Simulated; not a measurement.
# O4F8, r2SCAN: a self-consistent calculation at fixed positions

Program: an electronic-structure code (development build), plane waves with its own PAW datasets. The cell is a known structure type with other elements put in, at an estimated volume, with no exact symmetry. It was generated, and needn't be a real material.

## Input

Lengths are in Å, energies in eV and positions fractional. Keys for the starting density, mixing and convergence are left out.

```yaml
crystal:
  lattice:
    - [-0.06625586, 5.55914287, 0.12065234]
    - [5.3670299, -0.06625586, -0.01244986]
    - [2.65944465, 2.65866139, -3.76756738]
  atoms:
    - { symbol: O, position: [0.350796, 0.110045, 0.794414] }
    - { symbol: O, position: [0.102079, 0.365786, 0.274243] }
    - { symbol: O, position: [0.653226, 0.887407, 0.209446] }
    - { symbol: O, position: [0.899393, 0.658516, 0.697267] }
    - { symbol: F, position: [0.601259, 0.207029, 0.609977] }
    - { symbol: F, position: [0.225874, 0.282509, 0.120731] }
    - { symbol: F, position: [0.296926, 0.206738, 0.582116] }
    - { symbol: F, position: [0.207029, 0.578253, 0.085045] }
    - { symbol: F, position: [0.3797, 0.809739, 0.387302] }
    - { symbol: F, position: [0.820954, 0.353298, 0.890126] }
    - { symbol: F, position: [0.709932, 0.795154, 0.413847] }
    - { symbol: F, position: [0.798625, 0.703872, 0.880122] }
kpoints:
  mp_grid: { grid: [4, 4, 5], shift: [0.5, 0.5, 0.0] }
magnetization:
  spin_polarized: false
scf:
  occupations: { method: fermi_dirac, width: 0.037 }
  lower_state_search: "off"
hamiltonian:
  pseudopotentials: { kind: paw }
  xc: r2scan
basis:
  ecutwfc: 500
```

## Result

- Free energy: -8690.7344 eV per cell, -724.2279 eV per atom (its zero depends on the PAW datasets)
- Energy extrapolated to zero smearing: -8690.7344 eV per cell
- Valence electrons: 80
- k-points at the start of the run: 40
- Spin: not polarised

Electrons near each atom are the smooth valence density's integral over a sphere (radii in Å: O 0.95, F 0.96). The spheres may overlap, only waves up to 11 Å⁻¹ are summed, and the values aren't ionic charges.

| Atom | Electrons |
|---|---|
| O 1 | 7.14 |
| O 2 | 8.82 |
| O 3 | 6.83 |
| O 4 | 7.41 |
| F 5 | 7.39 |
| F 6 | 7.79 |
| F 7 | 7.31 |
| F 8 | 8.38 |
| F 9 | 7.05 |
| F 10 | 6.91 |
| F 11 | 7.35 |
| F 12 | 7.88 |

Long-wave Fourier components of the smooth valence density, as its integral over the cell times exp(-iG·r), in electrons:

| h k l | d, Å | Re | Im |
|---|---|---|---|
| 1 0 0 | 4.590 | -3.31 | -1.12 |
| 1 0 1 | 4.399 | 0.17 | -0.20 |
| 0 1 1 | 4.399 | -3.54 | -1.68 |
| 0 1 0 | 4.383 | -3.14 | -1.96 |
| 1 -1 0 | 3.906 | 1.11 | 0.54 |
| 0 0 1 | 3.819 | -0.77 | 0.29 |
| 1 1 1 | 3.813 | 0.38 | 1.97 |
| 1 -1 -1 | 2.779 | -27.7 | 4.26 |
| 2 0 1 | 2.777 | -25.5 | 2.63 |
| 1 1 0 | 2.737 | -27.7 | 1.56 |
| 1 -1 1 | 2.685 | 25.0 | 1.93 |
| 0 2 1 | 2.683 | 28.0 | -3.74 |
| 1 1 2 | 2.662 | 28.4 | 3.73 |
| 2 -1 0 | 2.398 | 7.12 | 0.67 |

This state isn't known to be the ground state.
